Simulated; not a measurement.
# Th2Ge2, r2SCAN: a self-consistent calculation at fixed positions

Program: an electronic-structure code (development build), plane waves with its own PAW datasets. The cell is strained, with displaced atoms. It was generated, and needn't be a real material.

## Input

Lengths are in Å, energies in eV and positions fractional. Keys for the starting density, mixing and convergence are left out.

```yaml
crystal:
  lattice:
    - [-3.001868, -0.008159, 2.97857]
    - [3.123094, 0.031132, 3.099796]
    - [0.039291, 6.131983, 0.022972]
  atoms:
    - { symbol: Th, position: [0.965263, 0.057525, 0.519835] }
    - { symbol: Th, position: [0.419704, 0.480563, 0.974591] }
    - { symbol: Ge, position: [0.991147, 0.08442, 0.01646] }
    - { symbol: Ge, position: [0.449884, 0.628236, 0.506017] }
kpoints:
  mp_grid: { grid: [4, 4, 3], shift: [0.0, 0.0, 0.0] }
magnetization:
  spin_polarized: false
scf:
  occupations: { method: tetrahedron }
  lower_state_search: "off"
hamiltonian:
  pseudopotentials: { kind: paw }
  xc: r2scan
basis:
  ecutwfc: 500
```

## Result

- Free energy: -35097.0394 eV per cell, -8774.2598 eV per atom (its zero depends on the PAW datasets)
- Valence electrons: 52
- k-points at the start of the run: 26
- Spin: not polarised

Electrons near each atom are the smooth valence density's integral over a sphere (radii in Å: Th 1.40, Ge 1.40). The spheres may overlap, only waves up to 11 Å⁻¹ are summed, and the values aren't ionic charges.

| Atom | Electrons |
|---|---|
| Th 1 | 8.46 |
| Th 2 | 8.56 |
| Ge 3 | 13.36 |
| Ge 4 | 13.22 |

Long-wave Fourier components of the smooth valence density, as its integral over the cell times exp(-iG·r), in electrons:

| h k l | d, Å | Re | Im |
|---|---|---|---|
| 0 0 1 | 6.131 | -0.08 | 1.69 |
| 0 1 0 | 4.400 | 1.59 | -0.68 |
| 1 0 0 | 4.229 | 1.23 | -4.70 |
| 0 1 1 | 3.599 | 6.28 | -13.6 |
| 0 1 -1 | 3.551 | 7.42 | -10.6 |
| 1 0 -1 | 3.487 | 11.1 | 2.00 |
| 1 0 1 | 3.475 | 12.0 | -1.12 |
| 0 0 2 | 3.066 | 27.1 | -2.55 |
| 1 -1 0 | 3.061 | 19.4 | 18.0 |
| 1 1 0 | 3.037 | 24.2 | -7.55 |
| 1 -1 -1 | 2.752 | 4.18 | -3.87 |
| 1 1 1 | 2.729 | -1.06 | 2.53 |
| 1 -1 1 | 2.725 | 3.75 | -3.54 |
| 1 1 -1 | 2.714 | -0.12 | 1.97 |

This state isn't known to be the ground state.
